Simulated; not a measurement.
# La4CuLiO8, PBE: a self-consistent calculation at fixed positions

Program: an electronic-structure code (development build), plane waves with its own PAW datasets. The cell is strained, with displaced atoms. It was generated, and needn't be a real material.

## Input

Lengths are in Å, energies in eV and positions fractional. Keys for the starting density, mixing and convergence are left out.

```yaml
crystal:
  lattice:
    - [-5.22421, -0.231962, -0.001151]
    - [-0.231931, -5.328072, 0.070058]
    - [0.117408, 2.576287, 6.516323]
  atoms:
    - { symbol: La, position: [0.019212, 0.326725, 0.712385] }
    - { symbol: La, position: [0.988722, 0.624261, 0.285282] }
    - { symbol: La, position: [0.524582, 0.865348, 0.735863] }
    - { symbol: La, position: [0.479335, 0.115046, 0.25524] }
    - { symbol: Cu, position: [0.004606, 0.034849, 0.986979] }
    - { symbol: Li, position: [0.473344, 0.523497, 0.001624] }
    - { symbol: O, position: [0.739395, 0.764321, 0.984362] }
    - { symbol: O, position: [0.225765, 0.239146, 0.997207] }
    - { symbol: O, position: [0.772565, 0.220528, 0.969266] }
    - { symbol: O, position: [0.241428, 0.753661, 0.991888] }
    - { symbol: O, position: [0.99877, 0.169941, 0.359788] }
    - { symbol: O, position: [0.98812, 0.812937, 0.649009] }
    - { symbol: O, position: [0.479418, 0.68372, 0.331713] }
    - { symbol: O, position: [0.490573, 0.297617, 0.632018] }
kpoints:
  mp_grid: { grid: [4, 4, 3], shift: [0.0, 0.0, 0.5] }
magnetization:
  spin_polarized: false
scf:
  occupations: { method: fermi_dirac }
  lower_state_search: "off"
hamiltonian:
  pseudopotentials: { kind: paw }
  xc: pbe
basis:
  ecutwfc: 420
```

## Result

- Free energy: -36384.7510 eV per cell, -2598.9108 eV per atom (its zero depends on the PAW datasets)
- Energy extrapolated to zero smearing: -36384.7495 eV per cell
- Valence electrons: 114
- k-points at the start of the run: 26
- Spin: not polarised

Electrons near each atom are the smooth valence density's integral over a sphere (radii in Å: La 1.40, Cu 1.40, Li 1.40, O 0.95). The spheres may overlap, only waves up to 11 Å⁻¹ are summed, and the values aren't ionic charges.

| Atom | Electrons |
|---|---|
| La 1 | 8.29 |
| La 2 | 8.20 |
| La 3 | 8.32 |
| La 4 | 8.26 |
| Cu 5 | 21.43 |
| Li 6 | 4.35 |
| O 7 | 5.69 |
| O 8 | 5.88 |
| O 9 | 5.99 |
| O 10 | 5.73 |
| O 11 | 5.64 |
| O 12 | 5.66 |
| O 13 | 5.61 |
| O 14 | 5.61 |

Long-wave Fourier components of the smooth valence density, as the integral over the cell of the density times exp(-iG·r), in electrons:

| h k l | d, Å | Re | Im |
|---|---|---|---|
| 0 0 1 | 6.550 | 24.3 | 2.89 |
| 1 0 0 | 5.209 | 16.2 | -1.70 |
| 0 1 0 | 4.968 | 18.8 | -3.82 |
| 0 1 -1 | 4.877 | 14.4 | -4.91 |
| 1 0 -1 | 4.081 | 15.3 | -2.96 |
| 1 0 1 | 4.073 | 10.5 | 1.69 |
| 1 1 0 | 3.751 | 9.18 | -4.87 |
| 1 1 -1 | 3.714 | 14.9 | -6.34 |
| 1 -1 0 | 3.458 | 13.6 | 7.38 |
| 1 -1 1 | 3.424 | 11.5 | 8.67 |
| 0 1 1 | 3.418 | 16.3 | 0.86 |
| 0 1 -2 | 3.330 | 14.1 | -6.92 |
| 0 0 2 | 3.275 | 12.5 | 4.53 |
| 1 1 1 | 2.932 | 10.5 | -3.97 |

This state isn't known to be the ground state.
